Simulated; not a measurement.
# HoC2, PBE: a self-consistent calculation at fixed positions

Program: an electronic-structure code (development build), plane waves with its own PAW datasets. The cell matches entry 1528325 of the Crystallography Open Database, at 0.982 times its volume per atom.

## Input

Lengths are in Å, energies in eV and positions fractional. Keys for the starting density, mixing and convergence are left out.

```yaml
crystal:
  lattice:
    - [0.0, 3.611326, 0.0]
    - [3.611326, 0.0, 0.0]
    - [1.805663, 1.805663, -3.047709]
  atoms:
    - { symbol: Ho, position: [0.0, 0.0, 0.0] }
    - { symbol: C, position: [0.3957, 0.3957, 0.2086] }
    - { symbol: C, position: [0.6043, 0.6043, 0.7914] }
kpoints:
  mp_grid: { grid: [6, 6, 6], shift: [0.0, 0.0, 0.5] }
magnetization:
  spin_polarized: false
scf:
  occupations: { method: fermi_dirac }
  lower_state_search: "off"
hamiltonian:
  pseudopotentials: { kind: paw }
  xc: pbe
basis:
  ecutwfc: 420
```

## Result

- Free energy: -11819.2734 eV per cell, -3939.7578 eV per atom (its zero depends on the PAW datasets)
- Energy extrapolated to zero smearing: -11818.9629 eV per cell
- Valence electrons: 29
- k-points at the start of the run: 28
- Spin: not polarised

Electrons near each atom are the smooth valence density's integral over a sphere (radii in Å: Ho 1.40, C 1.06). The spheres may overlap, only waves up to 11 Å⁻¹ are summed, and the values aren't ionic charges.

| Atom | Electrons |
|---|---|
| Ho 1 | 19.04 |
| C 2 | 4.31 |
| C 3 | 4.31 |

Long-wave Fourier components of the smooth valence density, as its integral over the cell times exp(-iG·r), in electrons:

| h k l | d, Å | Re | Im |
|---|---|---|---|
| 0 1 0 | 3.107 | 10.0 | 0.00 |
| 0 1 1 | 3.107 | 10.0 | 0.00 |
| 1 0 0 | 3.107 | 10.0 | 0.00 |
| 1 0 1 | 3.107 | 10.0 | 0.00 |
| 0 0 1 | 3.048 | 14.7 | 0.00 |
| 1 1 1 | 2.554 | 16.0 | 0.00 |
| 1 -1 0 | 2.554 | 16.0 | 0.00 |
| 1 1 0 | 1.957 | 9.73 | 0.00 |
| 1 1 2 | 1.957 | 9.73 | 0.00 |
| 1 -1 1 | 1.957 | 9.73 | 0.00 |
| 1 -1 -1 | 1.957 | 9.73 | 0.00 |
| 0 2 1 | 1.806 | 10.1 | 0.00 |
| 2 0 1 | 1.806 | 10.1 | 0.00 |
| 0 1 -1 | 1.771 | 8.51 | 0.00 |

This state isn't known to be the ground state.
